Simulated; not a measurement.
# K2H8B2, PBE: a self-consistent calculation at fixed positions

Program: an electronic-structure code (development build), plane waves with its own PAW datasets. The cell is strained, with displaced atoms. It was generated, and needn't be a real material.

## Input

Lengths are in Å, energies in eV and positions fractional. Keys for the starting density, mixing and convergence are left out.

```yaml
crystal:
  lattice:
    - [4.793822, 0.030826, 0.022159]
    - [0.030826, 4.744966, 0.06178]
    - [0.031087, 0.086672, 6.450447]
  atoms:
    - { symbol: K, position: [0.779098, 0.26033, 0.252328] }
    - { symbol: K, position: [0.239024, 0.768174, 0.748078] }
    - { symbol: H, position: [0.247586, 0.551835, 0.140438] }
    - { symbol: H, position: [0.941552, 0.250744, 0.647708] }
    - { symbol: H, position: [0.240771, 0.969035, 0.15466] }
    - { symbol: H, position: [0.509025, 0.230443, 0.646031] }
    - { symbol: H, position: [0.754935, 0.469953, 0.85234] }
    - { symbol: H, position: [0.481303, 0.742234, 0.386458] }
    - { symbol: H, position: [0.76436, 0.043453, 0.857336] }
    - { symbol: H, position: [0.027182, 0.749416, 0.347684] }
    - { symbol: B, position: [0.761019, 0.253324, 0.75933] }
    - { symbol: B, position: [0.26142, 0.777227, 0.257158] }
kpoints:
  mp_grid: { grid: [4, 4, 3], shift: [0.0, 0.0, 0.0] }
magnetization:
  spin_polarized: false
scf:
  occupations: { method: cold, width: 0.0133 }
  lower_state_search: "off"
hamiltonian:
  pseudopotentials: { kind: paw }
  xc: pbe
basis:
  ecutwfc: 420
```

## Result

- Free energy: -3518.1902 eV per cell, -293.1825 eV per atom (its zero depends on the PAW datasets)
- Energy extrapolated to zero smearing: -3518.1902 eV per cell
- Valence electrons: 32
- k-points at the start of the run: 26
- Spin: not polarised

Electrons near each atom are the smooth valence density's integral over a sphere (radii in Å: K 1.40, H 0.66, B 1.15). The spheres may overlap, only waves up to 11 Å⁻¹ are summed, and the values aren't ionic charges.

| Atom | Electrons |
|---|---|
| K 1 | 7.82 |
| K 2 | 7.82 |
| H 3 | 0.72 |
| H 4 | 0.86 |
| H 5 | 0.86 |
| H 6 | 0.67 |
| H 7 | 0.79 |
| H 8 | 0.70 |
| H 9 | 0.82 |
| H 10 | 0.75 |
| B 11 | 3.58 |
| B 12 | 3.40 |

Long-wave Fourier components of the smooth valence density, as its integral over the cell times exp(-iG·r), in electrons:

| h k l | d, Å | Re | Im |
|---|---|---|---|
| 0 0 1 | 6.449 | -0.30 | 0.11 |
| 1 0 0 | 4.793 | 1.79 | 0.01 |
| 0 1 0 | 4.743 | 0.73 | -0.04 |
| 0 1 1 | 3.870 | -5.17 | 0.48 |
| 1 0 1 | 3.864 | 5.36 | -0.41 |
| 1 0 -1 | 3.830 | -4.81 | 0.71 |
| 0 1 -1 | 3.774 | 4.94 | -0.98 |
| 1 1 0 | 3.393 | 15.8 | -2.15 |
| 1 -1 0 | 3.350 | -15.7 | -0.51 |
| 0 0 2 | 3.224 | -15.3 | 0.36 |
| 1 1 1 | 3.035 | -1.06 | 0.32 |
| 1 -1 -1 | 2.988 | -1.05 | 0.08 |
| 1 1 -1 | 2.972 | 1.20 | -0.03 |
| 1 -1 1 | 2.958 | 1.18 | -0.15 |

This state isn't known to be the ground state.
